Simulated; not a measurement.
# Cl8SbI3Zn, PBE: a self-consistent calculation at fixed positions

Program: an electronic-structure code (development build), plane waves with its own PAW datasets. The cell is a crystal's, with a point defect. It was generated, and needn't be a real material.

## Input

Lengths are in Å, energies in eV and positions fractional. Keys for the starting density, mixing and convergence are left out.

```yaml
crystal:
  lattice:
    - [7.08471, 0.002072, 0.004375]
    - [1.042855, 7.036041, 0.002446]
    - [0.976518, 0.082348, 7.728808]
  atoms:
    - { symbol: Cl, position: [0.507732, 0.225759, 0.921392] }
    - { symbol: Cl, position: [0.506075, 0.764087, 0.051562] }
    - { symbol: Cl, position: [0.822661, 0.249189, 0.495169] }
    - { symbol: Cl, position: [0.163922, 0.797806, 0.512218] }
    - { symbol: Cl, position: [0.720015, 0.709465, 0.422805] }
    - { symbol: Cl, position: [0.289208, 0.305699, 0.558126] }
    - { symbol: Sb, position: [0.000146, 0.507643, 0.506209] }
    - { symbol: I, position: [0.990911, 0.023765, 0.015763] }
    - { symbol: I, position: [0.664775, 0.241862, 0.160459] }
    - { symbol: I, position: [0.361791, 0.776614, 0.803116] }
    - { symbol: Cl, position: [0.124993, 0.479664, 0.187905] }
    - { symbol: Cl, position: [0.900004, 0.534733, 0.789965] }
    - { symbol: Zn, position: [0.552405, 0.027577, 0.478839] }
kpoints:
  mp_grid: { grid: [3, 3, 3], shift: [0.0, 0.0, 0.0] }
magnetization:
  spin_polarized: false
scf:
  occupations: { method: fermi_dirac }
  lower_state_search: "off"
hamiltonian:
  pseudopotentials: { kind: paw }
  xc: pbe
total_charge: 1
basis:
  ecutwfc: 420
```

## Result

- Free energy: -40986.2874 eV per cell, -3152.7913 eV per atom (its zero depends on the PAW datasets)
- Energy extrapolated to zero smearing: -40986.2419 eV per cell
- Valence electrons: 133
- k-points at the start of the run: 14
- Spin: not polarised

Electrons near each atom are the smooth valence density's integral over a sphere (radii in Å: Cl 1.28, Sb 1.40, I 1.40, Zn 1.40). The spheres may overlap, only waves up to 11 Å⁻¹ are summed, and the values aren't ionic charges.

| Atom | Electrons |
|---|---|
| Cl 1 | 6.16 |
| Cl 2 | 6.20 |
| Cl 3 | 6.22 |
| Cl 4 | 6.16 |
| Cl 5 | 6.22 |
| Cl 6 | 6.22 |
| Sb 7 | 13.22 |
| I 8 | 14.94 |
| I 9 | 14.96 |
| I 10 | 14.97 |
| Cl 11 | 6.13 |
| Cl 12 | 6.26 |
| Zn 13 | 10.81 |

Long-wave Fourier components of the smooth valence density, as its integral over the cell times exp(-iG·r), in electrons:

| h k l | d, Å | Re | Im |
|---|---|---|---|
| 0 0 1 | 7.728 | -4.24 | -0.08 |
| 0 1 0 | 7.035 | 3.35 | -3.07 |
| 1 0 0 | 6.955 | 0.97 | 5.79 |
| 1 0 1 | 5.518 | 12.8 | -2.07 |
| 1 1 0 | 5.347 | 3.29 | 2.17 |
| 0 1 1 | 5.231 | -2.74 | -4.28 |
| 0 1 -1 | 5.175 | 34.3 | -1.52 |
| 1 0 -1 | 4.880 | -23.4 | 2.19 |
| 1 1 1 | 4.625 | 50.9 | -7.00 |
| 1 -1 0 | 4.623 | -36.6 | 3.42 |
| 1 1 -1 | 4.200 | 20.5 | -3.52 |
| 1 -1 1 | 4.105 | 19.0 | 0.32 |
| 0 0 2 | 3.864 | 30.4 | -3.80 |
| 1 -1 -1 | 3.843 | 17.8 | 5.17 |

This state isn't known to be the ground state.
